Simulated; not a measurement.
# YbP, PBE: a self-consistent calculation at fixed positions

Program: an electronic-structure code (development build), plane waves with its own PAW datasets. The cell is strained, with displaced atoms. It was generated, and needn't be a real material.

## Input

Lengths are in Å, energies in eV and positions fractional. Keys for the starting density, mixing and convergence are left out.

```yaml
crystal:
  lattice:
    - [-0.022287, 2.696311, 2.712529]
    - [2.698527, -0.030292, 2.720533]
    - [2.688535, 2.694325, -0.0203]
  atoms:
    - { symbol: Yb, position: [0.489202, 0.500691, 0.484265] }
    - { symbol: P, position: [0.96631, 0.967742, 0.033578] }
kpoints:
  mp_grid: { grid: [6, 6, 6], shift: [0.5, 0.0, 0.0] }
magnetization:
  spin_polarized: false
scf:
  occupations: { method: fermi_dirac }
  lower_state_search: "off"
hamiltonian:
  pseudopotentials: { kind: paw }
  xc: pbe
basis:
  ecutwfc: 420
```

## Result

- Free energy: -14552.9333 eV per cell, -7276.4667 eV per atom (its zero depends on the PAW datasets)
- Energy extrapolated to zero smearing: -14552.8645 eV per cell
- Valence electrons: 29
- k-points at the start of the run: 108
- Spin: not polarised

Electrons near each atom are the smooth valence density's integral over a sphere (radii in Å: Yb 1.40, P 1.39). The spheres may overlap, only waves up to 11 Å⁻¹ are summed, and the values aren't ionic charges.

| Atom | Electrons |
|---|---|
| Yb 1 | 22.20 |
| P 2 | 4.73 |

Long-wave Fourier components of the smooth valence density, as its integral over the cell times exp(-iG·r), in electrons:

| h k l | d, Å | Re | Im |
|---|---|---|---|
| 0 1 0 | 3.152 | -14.9 | 0.50 |
| 1 0 0 | 3.140 | -14.8 | -0.70 |
| 0 0 1 | 3.137 | -14.8 | -2.11 |
| 1 1 1 | 3.106 | -14.6 | -2.30 |
| 1 1 0 | 2.727 | 16.7 | 1.59 |
| 1 0 1 | 2.710 | 16.6 | 2.53 |
| 0 1 1 | 2.704 | 16.7 | 1.43 |
| 0 1 -1 | 1.932 | 11.5 | -1.08 |
| 1 -1 0 | 1.926 | 11.5 | 0.82 |
| 1 0 -1 | 1.925 | 11.5 | -0.26 |
| 1 2 1 | 1.916 | 11.3 | 1.85 |
| 2 1 1 | 1.912 | 11.1 | 2.64 |
| 1 1 2 | 1.903 | 11.0 | 2.88 |
| 1 1 -1 | 1.647 | -9.36 | 0.27 |

This state isn't known to be the ground state.
